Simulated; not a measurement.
# Zr4O8, PBE: a self-consistent calculation at fixed positions

Program: an electronic-structure code (development build), plane waves with its own PAW datasets. The cell is a slab in vacuum. It was generated, and needn't be a real material.

## Input

Lengths are in Å, energies in eV and positions fractional. Keys for the starting density, mixing and convergence are left out.

```yaml
crystal:
  lattice:
    - [5.285064, 0.0, 0.0]
    - [-0.266696, -5.25688, 0.0]
    - [0.0, 0.0, 16.391699]
  atoms:
    - { symbol: Zr, position: [0.192529, 0.036532, 0.02911] }
    - { symbol: Zr, position: [0.205176, 0.52811, 0.165158] }
    - { symbol: Zr, position: [0.712691, 0.943643, 0.162329] }
    - { symbol: Zr, position: [0.687155, 0.456337, 0.028848] }
    - { symbol: O, position: [0.188315, 0.334124, 0.267819] }
    - { symbol: O, position: [0.081685, 0.842973, 0.219528] }
    - { symbol: O, position: [0.564211, 0.626277, 0.220677] }
    - { symbol: O, position: [0.68224, 0.132081, 0.269451] }
    - { symbol: O, position: [0.455242, 0.745384, 0.077854] }
    - { symbol: O, position: [0.956856, 0.245876, 0.113258] }
    - { symbol: O, position: [0.447394, 0.233895, 0.113309] }
    - { symbol: O, position: [0.956243, 0.734265, 0.08041] }
kpoints:
  mp_grid: { grid: [4, 4, 1], shift: [0.5, 0.5, 0.0] }
magnetization:
  spin_polarized: false
scf:
  occupations: { method: fermi_dirac }
  lower_state_search: "off"
hamiltonian:
  pseudopotentials: { kind: paw }
  xc: pbe
basis:
  ecutwfc: 420
```

## Result

- Free energy: -21276.1547 eV per cell, -1773.0129 eV per atom (its zero depends on the PAW datasets)
- Energy extrapolated to zero smearing: -21275.9294 eV per cell
- Valence electrons: 96
- k-points at the start of the run: 8
- Spin: not polarised

Electrons near each atom are the smooth valence density's integral over a sphere (radii in Å: Zr 1.40, O 0.95). The spheres may overlap, only waves up to 11 Å⁻¹ are summed, and the values aren't ionic charges.

| Atom | Electrons |
|---|---|
| Zr 1 | 9.96 |
| Zr 2 | 10.60 |
| Zr 3 | 10.42 |
| Zr 4 | 9.95 |
| O 5 | 5.36 |
| O 6 | 5.54 |
| O 7 | 5.55 |
| O 8 | 5.33 |
| O 9 | 5.75 |
| O 10 | 5.75 |
| O 11 | 5.72 |
| O 12 | 5.76 |

Long-wave Fourier components of the smooth valence density, as its integral over the cell times exp(-iG·r), in electrons:

| h k l | d, Å | Re | Im |
|---|---|---|---|
| 0 0 1 | 16.392 | 54.8 | -61.2 |
| 0 0 2 | 8.196 | -4.40 | -48.8 |
| 0 0 3 | 5.464 | -9.74 | -11.4 |
| 1 0 0 | 5.278 | -0.25 | -1.01 |
| 0 1 0 | 5.257 | -0.22 | -0.16 |
| 1 0 1 | 5.024 | -0.91 | -0.39 |
| 1 0 -1 | 5.024 | 0.80 | -0.36 |
| 0 1 1 | 5.006 | 0.69 | 2.05 |
| 0 1 -1 | 5.006 | -1.40 | 1.68 |
| 1 0 2 | 4.438 | -0.66 | 0.13 |
| 1 0 -2 | 4.438 | 0.27 | 1.06 |
| 0 1 2 | 4.425 | 6.09 | -0.60 |
| 0 1 -2 | 4.425 | -5.80 | -1.79 |
| 0 0 4 | 4.098 | 5.27 | -7.74 |

This state isn't known to be the ground state.
